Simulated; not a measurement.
# As4Sn4Pb, a composed functional: a self-consistent calculation at fixed positions

Program: an electronic-structure code (development build), plane waves with its own PAW datasets. The cell is a crystal's, with a point defect. It was generated, and needn't be a real material.

## Input

Lengths are in Å, energies in eV and positions fractional. Keys for the starting density, mixing and convergence are left out.

```yaml
crystal:
  lattice:
    - [-0.023931, 6.450094, -0.040067]
    - [6.269989, -0.023931, 0.020078]
    - [3.103288, 3.252477, -6.20644]
  atoms:
    - { symbol: As, position: [0.395457, 0.382486, 0.742322] }
    - { symbol: As, position: [0.633512, 0.140932, 0.234615] }
    - { symbol: As, position: [0.865506, 0.873253, 0.757768] }
    - { symbol: As, position: [0.124511, 0.606448, 0.259368] }
    - { symbol: Sn, position: [0.497581, 0.51944, 0.008567] }
    - { symbol: Sn, position: [0.237785, 0.760713, 0.494327] }
    - { symbol: Sn, position: [0.004365, 0.991146, 0.996438] }
    - { symbol: Sn, position: [0.747448, 0.255046, 0.516001] }
    - { symbol: Pb, position: [0.005616, 0.451293, 0.033862] }
kpoints:
  mp_grid: { grid: [2, 2, 2], shift: [0, 0, 0] }
magnetization:
  spin_polarized: false
scf:
  occupations: { method: fermi_dirac }
hamiltonian:
  pseudopotentials: { kind: paw }
  xc:
    exchange: pbe
    correlation: pbe
    exx: { coeff: 0.195, omega: 0.168 }
basis:
  ecutwfc: 420
```

## Result

The hybrid ran on the mesh above. Its free energy and density were then corrected to a 3×3×3 mesh, by adding the change that a PBE run showed between the two meshes.

- Free energy: -55442.6023 eV per cell, -6160.2891 eV per atom (its zero depends on the PAW datasets)
- Valence electrons: 130
- k-points at the start of the run: 8
- Spin: not polarised

Electrons near each atom are the smooth valence density's integral over a sphere (radii in Å: As 1.40, Sn 1.40, Pb 1.40). The spheres may overlap, only waves up to 11 Å⁻¹ are summed, and the values aren't ionic charges.

| Atom | Electrons |
|---|---|
| As 1 | 14.08 |
| As 2 | 14.14 |
| As 3 | 14.12 |
| As 4 | 14.22 |
| Sn 5 | 12.30 |
| Sn 6 | 12.18 |
| Sn 7 | 12.23 |
| Sn 8 | 12.30 |
| Pb 9 | 12.32 |

Long-wave Fourier components of the smooth valence density, as its integral over the cell times exp(-iG·r), in electrons:

| h k l | d, Å | Re | Im |
|---|---|---|---|
| 0 0 1 | 6.196 | 12.0 | -2.03 |
| 1 0 1 | 5.751 | 7.04 | -2.36 |
| 1 0 0 | 5.692 | 10.9 | 1.46 |
| 0 1 0 | 5.609 | -12.9 | -2.88 |
| 0 1 1 | 5.580 | -10.2 | 2.67 |
| 1 -1 0 | 4.513 | -9.63 | 2.39 |
| 1 1 1 | 4.479 | -10.2 | 0.35 |
| 1 -1 1 | 3.671 | 30.6 | 51.0 |
| 1 1 2 | 3.637 | 27.5 | -46.2 |
| 1 -1 -1 | 3.625 | 26.7 | -40.5 |
| 1 1 0 | 3.623 | 30.4 | 41.4 |
| 1 0 2 | 3.498 | 12.7 | -0.83 |
| 0 1 -1 | 3.459 | -4.88 | -5.01 |
| 1 0 -1 | 3.459 | 9.86 | 4.32 |

This state isn't known to be the ground state.
